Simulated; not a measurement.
# ZnLi, a composed functional: a self-consistent calculation at fixed positions

Program: an electronic-structure code (development build), plane waves with its own PAW datasets. The cell is a known structure type with other elements put in, then strained and with its atoms displaced. It was generated, and needn't be a real material.

## Input

Lengths are in Å, energies in eV and positions fractional. Keys for the starting density, mixing and convergence are left out.

```yaml
crystal:
  lattice:
    - [3.03266, -0.005143, -0.003465]
    - [-0.005143, 3.039154, -0.018295]
    - [-0.003465, -0.018295, 3.020482]
  atoms:
    - { symbol: Zn, position: [0.482437, 0.535645, 0.506238] }
    - { symbol: Li, position: [0.026156, 0.056597, 0.97738] }
kpoints:
  mp_grid: { grid: [6, 6, 6], shift: [0.0, 0.0, 0.0] }
magnetization:
  spin_polarized: false
scf:
  occupations: { method: tetrahedron }
  lower_state_search: "off"
hamiltonian:
  pseudopotentials: { kind: paw }
  xc: { exchange: rpw86, correlation: vwn5 }
basis:
  ecutwfc: 420
```

## Result

- Free energy: -3591.0745 eV per cell, -1795.5373 eV per atom (its zero depends on the PAW datasets)
- Valence electrons: 15
- k-points at the start of the run: 112
- Spin: not polarised

Electrons near each atom are the smooth valence density's integral over a sphere (radii in Å: Zn 1.40, Li 1.40). The spheres may overlap, only waves up to 11 Å⁻¹ are summed, and the values aren't ionic charges.

| Atom | Electrons |
|---|---|
| Zn 1 | 11.26 |
| Li 2 | 3.00 |

Long-wave Fourier components of the smooth valence density, as its integral over the cell times exp(-iG·r), in electrons:

| h k l | d, Å | Re | Im |
|---|---|---|---|
| 0 1 0 | 3.039 | -6.55 | 1.22 |
| 1 0 0 | 3.033 | -6.61 | -1.28 |
| 0 0 1 | 3.020 | -6.63 | 0.62 |
| 0 1 -1 | 2.155 | 7.99 | -1.97 |
| 1 -1 0 | 2.150 | 7.88 | 2.51 |
| 1 1 0 | 2.143 | 8.02 | -1.52 |
| 1 0 -1 | 2.143 | 8.11 | 0.55 |
| 1 0 1 | 2.138 | 8.23 | 0.45 |
| 0 1 1 | 2.129 | 7.96 | -2.07 |
| 1 -1 1 | 1.758 | -4.10 | -1.19 |
| 1 1 -1 | 1.756 | -4.54 | -0.44 |
| 1 -1 -1 | 1.746 | -3.85 | -1.98 |
| 1 1 1 | 1.739 | -4.25 | 0.34 |
| 0 2 0 | 1.520 | 5.36 | -2.94 |

This state isn't known to be the ground state.
